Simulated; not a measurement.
# Na3As3O3Mo, r2SCAN: a self-consistent calculation at fixed positions

Program: an electronic-structure code (development build), plane waves with its own PAW datasets. The cell is a known structure type with other elements put in, at an estimated volume. It was generated, and needn't be a real material.

## Input

Lengths are in Å, energies in eV and positions fractional. Keys for the starting density, mixing and convergence are left out.

```yaml
crystal:
  lattice:
    - [0.0, -3.407686, 4.902389]
    - [2.879367, -1.822518, -4.902389]
    - [6.189855, 0.0, 0.0]
  atoms:
    - { symbol: Na, position: [0.2275, 0.455, 0.3175] }
    - { symbol: As, position: [0.8246, 0.9566, 0.6908] }
    - { symbol: As, position: [0.3526, 0.1772, 0.6908] }
    - { symbol: As, position: [0.132, 0.4846, 0.6908] }
    - { symbol: O, position: [0.2542, 0.1548, 0.1533] }
    - { symbol: O, position: [0.6919, 0.9461, 0.1533] }
    - { symbol: O, position: [0.9006, 0.5925, 0.1533] }
    - { symbol: Mo, position: [0.0, 0.0, 0.0] }
    - { symbol: Na, position: [0.7349, 0.4698, 0.7953] }
    - { symbol: Na, position: [0.51, 0.02, 0.47] }
kpoints:
  mp_grid: { grid: [4, 4, 4], shift: [0.0, 0.0, 0.0] }
magnetization:
  spin_polarized: false
scf:
  occupations: { method: fermi_dirac }
  lower_state_search: "off"
hamiltonian:
  pseudopotentials: { kind: paw }
  xc: r2scan
basis:
  ecutwfc: 500
```

## Result

- Free energy: -25726.8830 eV per cell, -2572.6883 eV per atom (its zero depends on the PAW datasets)
- Energy extrapolated to zero smearing: -25726.8590 eV per cell
- Valence electrons: 104
- k-points at the start of the run: 14
- Spin: not polarised

Electrons near each atom are the smooth valence density's integral over a sphere (radii in Å: Na 1.40, As 1.40, O 0.95, Mo 1.40). The spheres may overlap, only waves up to 11 Å⁻¹ are summed, and the values aren't ionic charges.

| Atom | Electrons |
|---|---|
| Na 1 | 8.61 |
| As 2 | 14.36 |
| As 3 | 14.36 |
| As 4 | 14.36 |
| O 5 | 5.63 |
| O 6 | 5.63 |
| O 7 | 5.63 |
| Mo 8 | 14.05 |
| Na 9 | 8.62 |
| Na 10 | 8.71 |

Long-wave Fourier components of the smooth valence density, as its integral over the cell times exp(-iG·r), in electrons:

| h k l | d, Å | Re | Im |
|---|---|---|---|
| 0 0 1 | 5.141 | -2.31 | 21.0 |
| 1 -1 0 | 4.902 | 12.4 | 4.84 |
| 0 1 1 | 4.902 | 12.4 | 4.84 |
| 1 0 0 | 4.902 | 12.4 | -4.84 |
| 0 1 0 | 4.295 | 11.5 | -13.1 |
| 1 0 1 | 4.295 | 11.5 | 13.1 |
| 1 -1 -1 | 4.295 | 11.5 | -13.1 |
| 1 0 -1 | 3.091 | 17.3 | 4.58 |
| 1 -1 1 | 3.091 | 17.3 | -4.58 |
| 0 1 2 | 3.091 | 17.3 | -4.58 |
| 1 -2 -1 | 2.985 | 10.0 | -11.5 |
| 2 -1 0 | 2.985 | 10.0 | 11.5 |
| 1 1 1 | 2.985 | 10.0 | -11.5 |
| 0 1 -1 | 2.649 | -4.49 | 3.78 |

This state isn't known to be the ground state.
